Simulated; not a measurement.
# Pd2Ce, PBE: a self-consistent calculation at fixed positions

Program: an electronic-structure code (development build), plane waves with its own PAW datasets. The cell is strained, with displaced atoms. It was generated, and needn't be a real material.

## Input

Lengths are in Å, energies in eV and positions fractional. Keys for the starting density, mixing and convergence are left out.

```yaml
crystal:
  lattice:
    - [-0.012746, 4.134231, -0.002693]
    - [4.131114, -0.012746, 0.007097]
    - [2.050743, 2.063945, -4.865363]
  atoms:
    - { symbol: Pd, position: [0.786747, 0.221041, 0.526763] }
    - { symbol: Pd, position: [0.342512, 0.696514, 0.503338] }
    - { symbol: Ce, position: [0.007649, 0.024116, 0.923638] }
kpoints:
  mp_grid: { grid: [5, 5, 4], shift: [0.0, 0.0, 0.5] }
magnetization:
  spin_polarized: false
scf:
  occupations: { method: fermi_dirac }
  lower_state_search: "off"
hamiltonian:
  pseudopotentials: { kind: paw }
  xc: pbe
basis:
  ecutwfc: 420
```

## Result

- Free energy: -20522.0342 eV per cell, -6840.6781 eV per atom (its zero depends on the PAW datasets)
- Energy extrapolated to zero smearing: -20521.8858 eV per cell
- Valence electrons: 48
- k-points at the start of the run: 50
- Spin: not polarised

Electrons near each atom are the smooth valence density's integral over a sphere (radii in Å: Pd 1.40, Ce 1.40). The spheres may overlap, only waves up to 11 Å⁻¹ are summed, and the values aren't ionic charges.

| Atom | Electrons |
|---|---|
| Pd 1 | 17.22 |
| Pd 2 | 17.17 |
| Ce 3 | 9.34 |

Long-wave Fourier components of the smooth valence density, as its integral over the cell times exp(-iG·r), in electrons:

| h k l | d, Å | Re | Im |
|---|---|---|---|
| 0 0 1 | 4.867 | -23.1 | 6.61 |
| 0 1 0 | 3.808 | 4.22 | -1.49 |
| 1 0 1 | 3.807 | 8.09 | 1.32 |
| 1 0 0 | 3.804 | 1.93 | 1.52 |
| 0 1 1 | 3.798 | 10.0 | 2.71 |
| 1 -1 0 | 2.931 | -12.9 | 14.1 |
| 1 1 1 | 2.913 | -17.7 | 6.68 |
| 0 1 -1 | 2.556 | 2.72 | -1.99 |
| 1 0 2 | 2.554 | 1.59 | 2.94 |
| 1 0 -1 | 2.551 | 7.59 | -3.20 |
| 0 1 2 | 2.548 | -2.20 | 2.15 |
| 1 -1 1 | 2.515 | 16.7 | -11.6 |
| 1 -1 -1 | 2.507 | 18.8 | -11.2 |
| 1 1 0 | 2.501 | 22.5 | -3.39 |

This state isn't known to be the ground state.
